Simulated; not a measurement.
# Ca15O16, PBE +U: a self-consistent calculation at fixed positions

Program: an electronic-structure code (development build), plane waves with its own PAW datasets. The cell is a crystal's, with a point defect. It was generated, and needn't be a real material. It carries a charge of -1 e.

## Input

Lengths are in Å, energies in eV and positions fractional. Keys for the starting density, mixing and convergence are left out.

```yaml
crystal:
  lattice:
    - [-4.77417396, 4.77417396, 4.77417396]
    - [4.77417396, -4.77417396, 4.77417396]
    - [4.77417396, 4.77417396, -4.77417396]
  atoms:
    - { symbol: Ca, position: [0.010158721, 0.260236971, 0.74992175] }
    - { symbol: Ca, position: [0.0, 0.5, 0.5] }
    - { symbol: Ca, position: [0.0, 0.75, 0.25] }
    - { symbol: Ca, position: [0.25, 0.0, 0.75] }
    - { symbol: Ca, position: [0.25, 0.25, 0.5] }
    - { symbol: Ca, position: [0.25, 0.5, 0.25] }
    - { symbol: Ca, position: [0.25, 0.75, 0.0] }
    - { symbol: Ca, position: [0.48976273, 0.0, 0.48976273] }
    - { symbol: Ca, position: [0.5, 0.25, 0.25] }
    - { symbol: Ca, position: [0.5, 0.5, 0.0] }
    - { symbol: Ca, position: [0.489684779, 0.739763029, 0.74992175] }
    - { symbol: Ca, position: [0.75, 0.0, 0.25] }
    - { symbol: Ca, position: [0.74992175, 0.260236971, 0.010158721] }
    - { symbol: Ca, position: [0.75, 0.5, 0.75] }
    - { symbol: Ca, position: [0.74992175, 0.739763029, 0.489684779] }
    - { symbol: O, position: [0.5, 0.5, 0.5] }
    - { symbol: O, position: [0.5, 0.75, 0.25] }
    - { symbol: O, position: [0.5, 0.0, 0.0] }
    - { symbol: O, position: [0.5, 0.25, 0.75] }
    - { symbol: O, position: [0.75, 0.5, 0.25] }
    - { symbol: O, position: [0.75191096, 0.75191096, 0.0] }
    - { symbol: O, position: [0.75191096, 0.0, 0.75191096], spin: 1.0 }
    - { symbol: O, position: [0.75, 0.25, 0.5] }
    - { symbol: O, position: [0.0, 0.5, 0.0] }
    - { symbol: O, position: [0.0, 0.75191096, 0.75191096] }
    - { symbol: O, position: [0.0, 0.0, 0.5] }
    - { symbol: O, position: [0.0, 0.24808904, 0.24808904] }
    - { symbol: O, position: [0.25, 0.5, 0.75] }
    - { symbol: O, position: [0.25, 0.75, 0.5] }
    - { symbol: O, position: [0.24808904, 0.0, 0.24808904] }
    - { symbol: O, position: [0.24808904, 0.24808904, 0.0] }
kpoints:
  mp_grid: { grid: [3, 3, 3], shift: [0.0, 0.0, 0.0] }
magnetization:
  spin_polarized: true
scf:
  occupations: { method: fermi_dirac }
hamiltonian:
  pseudopotentials: { kind: paw }
  xc: pbe
  hubbard:
    projectors: all-electron-ortho-atomic
    sites: [{ species: O, l: p, u_eff: 5.7 }]
basis:
  ecutwfc: 420
total_charge: -1
```

## Result

- Free energy: -36348.9726 eV per cell, -1172.5475 eV per atom (its zero depends on the PAW datasets)
- Energy extrapolated to zero smearing: -36348.9726 eV per cell
- Valence electrons: 247
- k-points at the start of the run: 6
- Spin: collinear

Electrons near each atom are the smooth valence density's integral over a sphere (radii in Å: Ca 1.40, O 0.95). The spheres may overlap, only waves up to 11 Å⁻¹ are summed, and the values aren't ionic charges. The spin moments are the program's own, from other spheres that don't overlap.

| Atom | Electrons | Spin moment, μB |
|---|---|---|
| Ca 1 | 8.66 | 0.00 |
| Ca 2 | 8.67 | 0.00 |
| Ca 3 | 8.65 | 0.00 |
| Ca 4 | 8.65 | 0.00 |
| Ca 5 | 8.65 | 0.00 |
| Ca 6 | 8.65 | 0.00 |
| Ca 7 | 8.65 | 0.00 |
| Ca 8 | 8.67 | 0.01 |
| Ca 9 | 8.65 | 0.00 |
| Ca 10 | 8.67 | 0.00 |
| Ca 11 | 8.66 | 0.00 |
| Ca 12 | 8.65 | 0.00 |
| Ca 13 | 8.66 | 0.00 |
| Ca 14 | 8.65 | 0.00 |
| Ca 15 | 8.66 | 0.00 |
| O 16 | 5.76 | 0.00 |
| O 17 | 5.76 | 0.00 |
| O 18 | 5.76 | 0.00 |
| O 19 | 5.76 | 0.00 |
| O 20 | 5.79 | 0.00 |
| O 21 | 5.71 | 0.01 |
| O 22 | 5.46 | 0.88 |
| O 23 | 5.76 | 0.00 |
| O 24 | 5.76 | 0.00 |
| O 25 | 5.71 | 0.01 |
| O 26 | 5.76 | 0.00 |
| O 27 | 5.71 | 0.01 |
| O 28 | 5.79 | 0.00 |
| O 29 | 5.76 | 0.00 |
| O 30 | 5.72 | 0.01 |
| O 31 | 5.71 | 0.01 |

Long-wave Fourier components of the smooth valence density, as the integral over the cell of the density times exp(-iG·r), in electrons:

| h k l | d, Å | Re | Im |
|---|---|---|---|
| 0 0 1 | 6.752 | -7.98 | -1.94 |
| 0 1 0 | 6.752 | -10.5 | 0.00 |
| 0 1 -1 | 6.752 | -7.98 | 1.94 |
| 1 0 0 | 6.752 | -7.98 | -1.94 |
| 1 0 -1 | 6.752 | -10.5 | 0.00 |
| 1 -1 0 | 6.752 | -7.98 | -1.94 |
| 1 1 -1 | 4.774 | -7.63 | 0.00 |
| 1 -1 1 | 4.774 | -6.99 | 0.94 |
| 1 -1 -1 | 4.774 | -7.63 | 0.00 |
| 0 1 1 | 3.898 | -6.50 | -1.55 |
| 0 1 -2 | 3.898 | -4.58 | -0.87 |
| 0 2 -1 | 3.898 | -6.50 | 1.55 |
| 1 0 1 | 3.898 | -4.58 | 0.87 |
| 1 0 -2 | 3.898 | -6.50 | 1.55 |

This state isn't known to be the ground state.
